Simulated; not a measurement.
# Sc3Mg3Au3, a composed functional: a self-consistent calculation at fixed positions

Program: an electronic-structure code (development build), plane waves with its own PAW datasets. The cell is a known structure type with other elements put in, at an estimated volume. It was generated, and needn't be a real material.

## Input

Lengths are in Å, energies in eV and positions fractional. Keys for the starting density, mixing and convergence are left out.

```yaml
crystal:
  lattice:
    - [7.184531, 0.0, 0.0]
    - [-3.592266, 6.221987, 0.0]
    - [0.0, 0.0, 3.920184]
  atoms:
    - { symbol: Sc, position: [0.58449, 0.0, 0.0] }
    - { symbol: Sc, position: [0.41551, 0.41551, 0.0] }
    - { symbol: Sc, position: [0.0, 0.58449, 0.0] }
    - { symbol: Mg, position: [0.239, 0.0, 0.5] }
    - { symbol: Mg, position: [0.761, 0.761, 0.5] }
    - { symbol: Mg, position: [0.0, 0.239, 0.5] }
    - { symbol: Au, position: [0.3333, 0.6667, 0.5] }
    - { symbol: Au, position: [0.6667, 0.3333, 0.5] }
    - { symbol: Au, position: [0.0, 0.0, 0.0] }
kpoints:
  mp_grid: { grid: [2, 2, 3], shift: [0, 0, 0] }
magnetization:
  spin_polarized: false
scf:
  occupations: { method: fermi_dirac, width: 0.0398 }
hamiltonian:
  pseudopotentials: { kind: paw }
  xc: { preset: r2scan0, exx: 0.355 }
basis:
  ecutwfc: 500
```

## Result

The hybrid ran on the mesh above. Its free energy and density were then corrected to a 3×3×5 mesh, by adding the change that an r2SCAN run showed between the two meshes.

- Free energy: -51680.5468 eV per cell, -5742.2830 eV per atom (its zero depends on the PAW datasets)
- Valence electrons: 120
- k-points at the start of the run: 6
- Spin: not polarised

Electrons near each atom are the smooth valence density's integral over a sphere (radii in Å: Sc 1.40, Mg 1.40, Au 1.40). The spheres may overlap, only waves up to 11 Å⁻¹ are summed, and the values aren't ionic charges.

| Atom | Electrons |
|---|---|
| Sc 1 | 9.28 |
| Sc 2 | 9.28 |
| Sc 3 | 9.28 |
| Mg 4 | 9.22 |
| Mg 5 | 9.22 |
| Mg 6 | 9.22 |
| Au 7 | 18.06 |
| Au 8 | 18.06 |
| Au 9 | 18.20 |

Long-wave Fourier components of the smooth valence density, as its integral over the cell times exp(-iG·r), in electrons:

| h k l | d, Å | Re | Im |
|---|---|---|---|
| 1 -1 0 | 6.222 | 3.44 | 0.00 |
| 1 0 0 | 6.222 | 3.46 | 0.00 |
| 0 1 0 | 6.222 | 3.46 | 0.00 |
| 0 0 1 | 3.920 | -15.4 | 0.00 |
| 2 -1 0 | 3.592 | 25.3 | 0.96 |
| 1 -2 0 | 3.592 | 25.3 | -0.96 |
| 1 1 0 | 3.592 | 25.3 | -0.96 |
| 1 -1 1 | 3.317 | 12.2 | 0.00 |
| 1 -1 -1 | 3.317 | 12.2 | 0.00 |
| 0 1 1 | 3.317 | 12.2 | 0.00 |
| 0 1 -1 | 3.317 | 12.2 | 0.00 |
| 1 0 1 | 3.317 | 12.2 | 0.00 |
| 1 0 -1 | 3.317 | 12.2 | 0.00 |
| 2 -2 0 | 3.111 | 5.47 | 0.00 |

This state isn't known to be the ground state.
